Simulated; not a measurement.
# Zr2In2Au4, a composed functional: a self-consistent calculation at fixed positions

Program: an electronic-structure code (development build), plane waves with its own PAW datasets. The cell is a known structure type with other elements put in, at an estimated volume, with no exact symmetry. It was generated, and needn't be a real material.

## Input

Lengths are in Å, energies in eV and positions fractional. Keys for the starting density, mixing and convergence are left out.

```yaml
crystal:
  lattice:
    - [-3.37913154, 0.02446559, 3.38436746]
    - [3.43028469, 0.01554074, 3.4355206]
    - [-0.00892485, 6.54347568, 0.04000533]
  atoms:
    - { symbol: Zr, position: [0.962965, 0.025987, 0.504255] }
    - { symbol: Zr, position: [0.559114, 0.493507, 0.017914] }
    - { symbol: In, position: [0.986744, 0.03796, 0.011128] }
    - { symbol: In, position: [0.488804, 0.54974, 0.49723] }
    - { symbol: Au, position: [0.992156, 0.532868, 0.267503] }
    - { symbol: Au, position: [0.527843, 0.962016, 0.79707] }
    - { symbol: Au, position: [0.94045, 0.52515, 0.70947] }
    - { symbol: Au, position: [0.489543, 0.013329, 0.221818] }
kpoints:
  mp_grid: { grid: [4, 4, 3], shift: [0.0, 0.0, 0.5] }
magnetization:
  spin_polarized: false
scf:
  occupations: { method: fermi_dirac, width: 0.111 }
  lower_state_search: "off"
hamiltonian:
  pseudopotentials: { kind: paw }
  xc: { exchange: { b88: 0.17, rpbe: 0.83 }, correlation: pbe }
basis:
  ecutwfc: 420
```

## Result

- Free energy: -72274.1160 eV per cell, -9034.2645 eV per atom (its zero depends on the PAW datasets)
- Energy extrapolated to zero smearing: -72274.0678 eV per cell
- Valence electrons: 126
- k-points at the start of the run: 26
- Spin: not polarised

Electrons near each atom are the smooth valence density's integral over a sphere (radii in Å: Zr 1.40, In 1.40, Au 1.40). The spheres may overlap, only waves up to 11 Å⁻¹ are summed, and the values aren't ionic charges.

| Atom | Electrons |
|---|---|
| Zr 1 | 10.00 |
| Zr 2 | 10.15 |
| In 3 | 11.64 |
| In 4 | 11.63 |
| Au 5 | 18.06 |
| Au 6 | 18.07 |
| Au 7 | 18.09 |
| Au 8 | 18.07 |

Long-wave Fourier components of the smooth valence density, as its integral over the cell times exp(-iG·r), in electrons:

| h k l | d, Å | Re | Im |
|---|---|---|---|
| 0 0 1 | 6.543 | 1.72 | -2.78 |
| 0 1 0 | 4.855 | 0.11 | 6.96 |
| 1 0 0 | 4.782 | -0.48 | 13.5 |
| 0 1 1 | 3.911 | 10.3 | -4.06 |
| 0 1 -1 | 3.887 | 17.7 | -4.28 |
| 1 0 1 | 3.880 | -14.7 | 1.39 |
| 1 0 -1 | 3.842 | -0.24 | 1.79 |
| 1 1 0 | 3.409 | -21.9 | -6.41 |
| 1 -1 0 | 3.404 | -20.3 | -0.95 |
| 0 0 2 | 3.272 | -16.7 | -3.41 |
| 1 1 1 | 3.039 | 3.36 | -1.85 |
| 1 -1 1 | 3.024 | -4.90 | -0.65 |
| 1 -1 -1 | 3.017 | 2.24 | -3.76 |
| 1 1 -1 | 3.009 | -6.40 | -1.13 |

This state isn't known to be the ground state.
